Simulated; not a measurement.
# FeF6Rb2K, PBE: a self-consistent calculation at fixed positions

Program: an electronic-structure code (development build), plane waves with its own PAW datasets. The cell is a slab in vacuum. It was generated, and needn't be a real material.

## Input

Lengths are in Å, energies in eV and positions fractional. Keys for the starting density, mixing and convergence are left out.

```yaml
crystal:
  lattice:
    - [6.318073, 0.0, 0.0]
    - [5.2e-05, -6.316443, 0.0]
    - [0.0, 0.0, 19.6077496]
  atoms:
    - { symbol: Fe, position: [0.09998, 0.88741, 0.43420569] }
    - { symbol: F, position: [0.10634, 0.890346, 0.5360586] }
    - { symbol: F, position: [0.321609, 0.10306, 0.43841594] }
    - { symbol: F, position: [0.608687, 0.391192, 0.56649793] }
    - { symbol: F, position: [0.896388, 0.664758, 0.43774851] }
    - { symbol: F, position: [0.325214, 0.687803, 0.43491373] }
    - { symbol: F, position: [0.891008, 0.10632, 0.43350207] }
    - { symbol: Rb, position: [0.612314, 0.887065, 0.55064836] }
    - { symbol: Rb, position: [0.1096, 0.387818, 0.54890476] }
    - { symbol: K, position: [0.608622, 0.387835, 0.43696014] }
kpoints:
  mp_grid: { grid: [3, 3, 1], shift: [0.5, 0.5, 0.0] }
magnetization:
  spin_polarized: false
scf:
  occupations: { method: fermi_dirac }
  lower_state_search: "off"
hamiltonian:
  pseudopotentials: { kind: paw }
  xc: pbe
efield:
  axis: 3
  dipole_correction: true
basis:
  ecutwfc: 420
```

## Result

- Free energy: -17409.0255 eV per cell, -1740.9025 eV per atom (its zero depends on the PAW datasets)
- Energy extrapolated to zero smearing: -17408.8872 eV per cell
- Valence electrons: 85
- k-points at the start of the run: 5
- Spin: not polarised

Electrons near each atom are the smooth valence density's integral over a sphere (radii in Å: Fe 1.40, F 0.96, Rb 1.40, K 1.40). The spheres may overlap, only waves up to 11 Å⁻¹ are summed, and the values aren't ionic charges.

| Atom | Electrons |
|---|---|
| Fe 1 | 15.98 |
| F 2 | 6.63 |
| F 3 | 6.66 |
| F 4 | 6.64 |
| F 5 | 6.67 |
| F 6 | 6.67 |
| F 7 | 6.67 |
| Rb 8 | 7.42 |
| Rb 9 | 7.42 |
| K 10 | 7.88 |

Long-wave Fourier components of the smooth valence density, as its integral over the cell times exp(-iG·r), in electrons:

| h k l | d, Å | Re | Im |
|---|---|---|---|
| 0 0 1 | 19.608 | -78.3 | -10.9 |
| 0 0 2 | 9.804 | 59.7 | 19.4 |
| 0 0 3 | 6.536 | -33.5 | -23.5 |
| 1 0 0 | 6.318 | 10.3 | -7.10 |
| 0 1 0 | 6.316 | 9.61 | 8.12 |
| 1 0 1 | 6.014 | -13.6 | 1.53 |
| 1 0 -1 | 6.014 | -5.85 | 12.0 |
| 0 1 1 | 6.012 | -4.99 | -12.6 |
| 0 1 -1 | 6.012 | -13.1 | -2.70 |
| 1 0 2 | 5.311 | 14.9 | 3.44 |
| 1 0 -2 | 5.311 | 1.21 | -15.1 |
| 0 1 2 | 5.310 | 0.26 | 15.1 |
| 0 1 -2 | 5.310 | 14.7 | -2.43 |
| 0 0 4 | 4.902 | 5.29 | 22.5 |

This state isn't known to be the ground state.
